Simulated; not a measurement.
# Pb2Ag2Br2O2, ωPBEh: a self-consistent calculation at fixed positions

Program: an electronic-structure code (development build), plane waves with its own PAW datasets. The cell is strained, with displaced atoms. It was generated, and needn't be a real material.

## Input

Lengths are in Å, energies in eV and positions fractional. Keys for the starting density, mixing and convergence are left out.

```yaml
crystal:
  lattice:
    - [3.848861, 0.004748, 0.006771]
    - [0.004748, 3.885345, 0.004667]
    - [0.018829, 0.012977, 10.756471]
  atoms:
    - { symbol: Pb, position: [0.299684, 0.253217, 0.895898] }
    - { symbol: Pb, position: [0.703214, 0.743476, 0.111557] }
    - { symbol: Ag, position: [0.29572, 0.236668, 0.347931] }
    - { symbol: Ag, position: [0.804303, 0.689322, 0.645922] }
    - { symbol: Br, position: [0.225459, 0.214009, 0.599024] }
    - { symbol: Br, position: [0.741245, 0.764767, 0.41492] }
    - { symbol: O, position: [0.704213, 0.241301, 0.994391] }
    - { symbol: O, position: [0.244985, 0.710091, 0.035365] }
kpoints:
  mp_grid: { grid: [3, 3, 1], shift: [0, 0, 0] }
magnetization:
  spin_polarized: false
scf:
  occupations: { method: gaussian, width: 0.1372 }
hamiltonian:
  pseudopotentials: { kind: paw }
  xc: wpbeh
basis:
  ecutwfc: 420
```

## Result

The hybrid ran on the mesh above. Its free energy and density were then corrected to a 5×5×2 mesh, by adding the change that a PBE run showed between the two meshes.

- Free energy: -45679.0615 eV per cell, -5709.8827 eV per atom (its zero depends on the PAW datasets)
- Valence electrons: 92
- k-points at the start of the run: 5
- Spin: not polarised

Electrons near each atom are the smooth valence density's integral over a sphere (radii in Å: Pb 1.40, Ag 1.40, Br 1.40, O 0.95). The spheres may overlap, only waves up to 11 Å⁻¹ are summed, and the values aren't ionic charges.

| Atom | Electrons |
|---|---|
| Pb 1 | 12.27 |
| Pb 2 | 12.26 |
| Ag 3 | 17.95 |
| Ag 4 | 18.08 |
| Br 5 | 6.25 |
| Br 6 | 6.25 |
| O 7 | 5.84 |
| O 8 | 5.80 |

Long-wave Fourier components of the smooth valence density, as its integral over the cell times exp(-iG·r), in electrons:

| h k l | d, Å | Re | Im |
|---|---|---|---|
| 0 0 1 | 10.756 | -0.51 | -1.54 |
| 0 0 2 | 5.378 | 9.78 | -3.03 |
| 0 1 0 | 3.885 | -4.48 | -1.09 |
| 1 0 0 | 3.849 | -5.50 | -0.38 |
| 0 1 1 | 3.657 | -5.16 | -5.10 |
| 0 1 -1 | 3.651 | 5.52 | 3.81 |
| 1 0 1 | 3.628 | -14.2 | 6.70 |
| 1 0 -1 | 3.620 | 1.98 | -8.32 |
| 0 0 3 | 3.586 | 28.9 | -0.65 |
| 0 1 2 | 3.153 | 36.5 | 6.45 |
| 0 1 -2 | 3.146 | -35.7 | -5.61 |
| 1 0 2 | 3.135 | 28.4 | -7.46 |
| 1 0 -2 | 3.125 | -32.3 | 9.54 |
| 1 1 0 | 2.738 | -32.7 | 3.76 |

This state isn't known to be the ground state.
